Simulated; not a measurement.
# Ni5PrPb2Li2Pd4, a composed functional: a self-consistent calculation at fixed positions

Program: an electronic-structure code (development build), plane waves with its own PAW datasets. The cell is a stack of two films. It was generated, and needn't be a real material.

## Input

Lengths are in Å, energies in eV and positions fractional. Keys for the starting density, mixing and convergence are left out.

```yaml
crystal:
  lattice:
    - [4.805486, -0.01212, -0.009999]
    - [2.392245, 4.279092, 0.020599]
    - [-0.02444, 0.072251, 11.786822]
  atoms:
    - { symbol: Ni, position: [0.602151, 0.165542, 0.283861] }
    - { symbol: Ni, position: [0.93199, 0.508413, 0.281306] }
    - { symbol: Ni, position: [0.753997, 0.352378, 0.09575] }
    - { symbol: Ni, position: [0.766843, 0.837608, 0.094306] }
    - { symbol: Ni, position: [0.27578, 0.338722, 0.091873] }
    - { symbol: Pr, position: [0.258221, 0.85392, 0.283372] }
    - { symbol: Pb, position: [0.972901, 0.135597, 0.522409] }
    - { symbol: Pb, position: [0.322561, 0.456228, 0.810944] }
    - { symbol: Li, position: [0.637921, 0.798961, 0.669023] }
    - { symbol: Li, position: [0.984658, 0.119226, 0.952519] }
    - { symbol: Pd, position: [0.308601, 0.458272, 0.59538] }
    - { symbol: Pd, position: [0.657761, 0.782397, 0.881801] }
    - { symbol: Pd, position: [0.638745, 0.79082, 0.45149] }
    - { symbol: Pd, position: [0.97046, 0.133455, 0.737724] }
kpoints:
  mp_grid: { grid: [4, 4, 2], shift: [0.0, 0.5, 0.5] }
magnetization:
  spin_polarized: false
scf:
  occupations: { method: fermi_dirac }
  lower_state_search: standard
hamiltonian:
  pseudopotentials: { kind: paw }
  xc: { exchange: r2scan, correlation: pbesol }
basis:
  ecutwfc: 500
```

## Result

- Free energy: -88464.6459 eV per cell, -6318.9033 eV per atom (its zero depends on the PAW datasets)
- Energy extrapolated to zero smearing: -88464.3771 eV per cell
- Valence electrons: 209
- k-points at the start of the run: 16
- Spin: not polarised

Electrons near each atom are the smooth valence density's integral over a sphere (radii in Å: Ni 1.38, Pr 1.40, Pb 1.40, Li 1.40, Pd 1.40). The spheres may overlap, only waves up to 11 Å⁻¹ are summed, and the values aren't ionic charges.

| Atom | Electrons |
|---|---|
| Ni 1 | 17.59 |
| Ni 2 | 17.66 |
| Ni 3 | 17.70 |
| Ni 4 | 17.63 |
| Ni 5 | 17.56 |
| Pr 6 | 10.53 |
| Pb 7 | 12.15 |
| Pb 8 | 12.09 |
| Li 9 | 2.78 |
| Li 10 | 3.09 |
| Pd 11 | 17.26 |
| Pd 12 | 17.20 |
| Pd 13 | 17.42 |
| Pd 14 | 17.31 |

Long-wave Fourier components of the smooth valence density, as its integral over the cell times exp(-iG·r), in electrons:

| h k l | d, Å | Re | Im |
|---|---|---|---|
| 0 0 1 | 11.786 | 7.83 | -24.5 |
| 0 0 2 | 5.893 | -12.8 | -17.0 |
| 0 1 0 | 4.285 | -10.5 | -14.5 |
| 1 0 0 | 4.200 | -1.15 | 30.1 |
| 1 1 0 | 4.183 | -22.5 | 9.95 |
| 0 1 1 | 4.043 | -10.2 | -0.26 |
| 0 1 -1 | 4.011 | -3.17 | -7.83 |
| 1 0 -1 | 3.969 | -25.3 | 10.4 |
| 1 0 1 | 3.945 | 20.2 | 18.7 |
| 1 1 1 | 3.945 | -6.85 | 27.9 |
| 1 1 -1 | 3.939 | -17.6 | -14.1 |
| 0 0 3 | 3.929 | -11.4 | -12.0 |
| 0 1 2 | 3.486 | -28.6 | 29.5 |
| 0 1 -2 | 3.446 | 31.8 | -0.73 |

This state isn't known to be the ground state.
